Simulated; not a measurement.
# Si4Al4Sr6, PBE: a self-consistent calculation at fixed positions

Program: an electronic-structure code (development build), plane waves with its own PAW datasets. The cell is a slab in vacuum. It was generated, and needn't be a real material.

## Input

Lengths are in Å, energies in eV and positions fractional. Keys for the starting density, mixing and convergence are left out.

```yaml
crystal:
  lattice:
    - [11.753543, 0.0, 0.0]
    - [-1.009155, -4.828717, 0.0]
    - [0.0, 0.0, 16.882528]
  atoms:
    - { symbol: Si, position: [0.56553, 0.25076, 0.168858] }
    - { symbol: Si, position: [0.374669, 0.138958, 0.373309] }
    - { symbol: Si, position: [0.181152, 0.620069, 0.126751] }
    - { symbol: Si, position: [0.958862, 0.454772, 0.331922] }
    - { symbol: Al, position: [0.788219, 0.431017, 0.095772] }
    - { symbol: Al, position: [0.584807, 0.277317, 0.313086] }
    - { symbol: Al, position: [0.944176, 0.502013, 0.182548] }
    - { symbol: Al, position: [0.765363, 0.380628, 0.386242] }
    - { symbol: Sr, position: [0.970424, 0.006339, 0.028433] }
    - { symbol: Sr, position: [0.761163, 0.889921, 0.250818] }
    - { symbol: Sr, position: [0.330886, 0.17815, 0.04363] }
    - { symbol: Sr, position: [0.147483, 0.065017, 0.258224] }
    - { symbol: Sr, position: [0.600353, 0.808361, 0.018847] }
    - { symbol: Sr, position: [0.402091, 0.68614, 0.236785] }
kpoints:
  mp_grid: { grid: [2, 4, 1], shift: [0.0, 0.0, 0.0] }
magnetization:
  spin_polarized: false
scf:
  occupations: { method: fermi_dirac }
  lower_state_search: "off"
hamiltonian:
  pseudopotentials: { kind: paw }
  xc: pbe
basis:
  ecutwfc: 420
```

## Result

- Free energy: -25955.1636 eV per cell, -1853.9403 eV per atom (its zero depends on the PAW datasets)
- Energy extrapolated to zero smearing: -25954.9656 eV per cell
- Valence electrons: 88
- k-points at the start of the run: 6
- Spin: not polarised

Electrons near each atom are the smooth valence density's integral over a sphere (radii in Å: Si 1.40, Al 1.40, Sr 1.40). The spheres may overlap, only waves up to 11 Å⁻¹ are summed, and the values aren't ionic charges.

| Atom | Electrons |
|---|---|
| Si 1 | 3.10 |
| Si 2 | 2.86 |
| Si 3 | 3.01 |
| Si 4 | 3.09 |
| Al 5 | 2.01 |
| Al 6 | 2.13 |
| Al 7 | 2.07 |
| Al 8 | 1.97 |
| Sr 9 | 7.95 |
| Sr 10 | 8.02 |
| Sr 11 | 7.98 |
| Sr 12 | 7.99 |
| Sr 13 | 7.95 |
| Sr 14 | 8.03 |

Long-wave Fourier components of the smooth valence density, as its integral over the cell times exp(-iG·r), in electrons:

| h k l | d, Å | Re | Im |
|---|---|---|---|
| 0 0 1 | 16.883 | 28.7 | -55.6 |
| 1 0 0 | 11.505 | -4.04 | -0.43 |
| 1 0 1 | 9.507 | -3.47 | 0.71 |
| 1 0 -1 | 9.507 | -0.37 | -2.55 |
| 0 0 2 | 8.441 | -7.84 | -10.5 |
| 1 0 2 | 6.806 | -3.89 | 2.44 |
| 1 0 -2 | 6.806 | 1.96 | 1.06 |
| 2 0 0 | 5.753 | -0.43 | 3.85 |
| 0 0 3 | 5.628 | 18.5 | 3.98 |
| 2 0 1 | 5.445 | 6.40 | 3.18 |
| 2 0 -1 | 5.445 | 1.52 | -4.85 |
| 1 0 3 | 5.055 | -0.10 | 1.90 |
| 1 0 -3 | 5.055 | 0.79 | 2.33 |
| 0 1 0 | 4.829 | 13.9 | 1.40 |

This state isn't known to be the ground state.
